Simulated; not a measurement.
# TbRh5, LDA: a self-consistent calculation at fixed positions

Program: an electronic-structure code (development build), plane waves with its own PAW datasets. The cell matches entry 1523666 of the Crystallography Open Database, at 0.989 times its volume per atom.

## Input

Lengths are in Å, energies in eV and positions fractional. Keys for the starting density, mixing and convergence are left out.

```yaml
crystal:
  lattice:
    - [5.11572808, 0.0, 0.0]
    - [-2.55786404, 4.43034607, 0.0]
    - [0.0, 0.0, 4.27473187]
  atoms:
    - { symbol: Tb, position: [0.0, 0.0, 0.0] }
    - { symbol: Rh, position: [0.5, 0.0, 0.5] }
    - { symbol: Rh, position: [0.5, 0.5, 0.5] }
    - { symbol: Rh, position: [0.0, 0.5, 0.5] }
    - { symbol: Rh, position: [0.3333, 0.6667, 0.0] }
    - { symbol: Rh, position: [0.6666, 0.3333, 0.0] }
kpoints:
  mp_grid: { grid: [4, 4, 4], shift: [0.0, 0.0, 0.5] }
magnetization:
  spin_polarized: false
scf:
  occupations: { method: gaussian, width: 0.2268 }
  lower_state_search: "off"
hamiltonian:
  pseudopotentials: { kind: paw }
  xc: lda
basis:
  ecutwfc: 420
```

## Result

- Free energy: -41123.5327 eV per cell, -6853.9221 eV per atom (its zero depends on the PAW datasets)
- Energy extrapolated to zero smearing: -41123.1233 eV per cell
- Valence electrons: 104
- k-points at the start of the run: 14
- Spin: not polarised

Electrons near each atom are the smooth valence density's integral over a sphere (radii in Å: Tb 1.40, Rh 1.40). The spheres may overlap, only waves up to 11 Å⁻¹ are summed, and the values aren't ionic charges.

| Atom | Electrons |
|---|---|
| Tb 1 | 16.90 |
| Rh 2 | 16.55 |
| Rh 3 | 16.55 |
| Rh 4 | 16.55 |
| Rh 5 | 16.48 |
| Rh 6 | 16.48 |

Long-wave Fourier components of the smooth valence density, as its integral over the cell times exp(-iG·r), in electrons:

| h k l | d, Å | Re | Im |
|---|---|---|---|
| 1 0 0 | 4.430 | -12.4 | 0.00 |
| 1 -1 0 | 4.430 | -12.4 | 0.00 |
| 0 1 0 | 4.430 | -12.4 | 0.00 |
| 0 0 1 | 4.275 | 1.17 | 0.00 |
| 1 0 1 | 3.076 | 11.8 | 0.00 |
| 1 0 -1 | 3.076 | 11.8 | 0.00 |
| 1 -1 1 | 3.076 | 11.8 | 0.00 |
| 1 -1 -1 | 3.076 | 11.8 | 0.00 |
| 0 1 1 | 3.076 | 11.8 | 0.00 |
| 0 1 -1 | 3.076 | 11.8 | 0.00 |
| 2 -1 0 | 2.558 | 19.1 | 0.01 |
| 1 1 0 | 2.558 | 19.1 | 0.01 |
| 1 -2 0 | 2.558 | 19.1 | 0.01 |
| 2 0 0 | 2.215 | 24.0 | 0.00 |

This state isn't known to be the ground state.
